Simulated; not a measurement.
# CaTl, a composed functional: a self-consistent calculation at fixed positions

Program: an electronic-structure code (development build), plane waves with its own PAW datasets. The cell matches entry 9008809 of the Crystallography Open Database, at 0.967 times its volume per atom.

## Input

Lengths are in Å, energies in eV and positions fractional. Keys for the starting density, mixing and convergence are left out.

```yaml
crystal:
  lattice:
    - [3.80386929, 0.0, 0.0]
    - [0.0, 3.80386929, 0.0]
    - [0.0, 0.0, 3.80386929]
  atoms:
    - { symbol: Ca, position: [0.0, 0.0, 0.0] }
    - { symbol: Tl, position: [0.5, 0.5, 0.5] }
kpoints:
  mp_grid: { grid: [5, 5, 5], shift: [0.0, 0.0, 0.0] }
magnetization:
  spin_polarized: false
scf:
  occupations: { method: fermi_dirac }
  lower_state_search: "off"
hamiltonian:
  pseudopotentials: { kind: paw }
  xc: { exchange: r2scan, correlation: pbesol }
basis:
  ecutwfc: 500
```

## Result

- Free energy: -13298.8965 eV per cell, -6649.4483 eV per atom (its zero depends on the PAW datasets)
- Energy extrapolated to zero smearing: -13298.8712 eV per cell
- Valence electrons: 23
- k-points at the start of the run: 10
- Spin: not polarised

Electrons near each atom are the smooth valence density's integral over a sphere (radii in Å: Ca 1.40, Tl 1.40). The spheres may overlap, only waves up to 11 Å⁻¹ are summed, and the values aren't ionic charges.

| Atom | Electrons |
|---|---|
| Ca 1 | 8.42 |
| Tl 2 | 11.38 |

Long-wave Fourier components of the smooth valence density, as its integral over the cell times exp(-iG·r), in electrons:

| h k l | d, Å | Re | Im |
|---|---|---|---|
| 0 0 1 | 3.804 | -2.03 | 0.00 |
| 0 1 0 | 3.804 | -2.03 | 0.00 |
| 1 0 0 | 3.804 | -2.03 | 0.00 |
| 0 1 1 | 2.690 | 11.1 | 0.00 |
| 0 1 -1 | 2.690 | 11.1 | 0.00 |
| 1 0 1 | 2.690 | 11.1 | 0.00 |
| 1 0 -1 | 2.690 | 11.1 | 0.00 |
| 1 1 0 | 2.690 | 11.1 | 0.00 |
| 1 -1 0 | 2.690 | 11.1 | 0.00 |
| 1 1 1 | 2.196 | -0.30 | 0.00 |
| 1 1 -1 | 2.196 | -0.30 | 0.00 |
| 1 -1 1 | 2.196 | -0.30 | 0.00 |
| 1 -1 -1 | 2.196 | -0.30 | 0.00 |
| 0 0 2 | 1.902 | 6.78 | 0.00 |

This state isn't known to be the ground state.
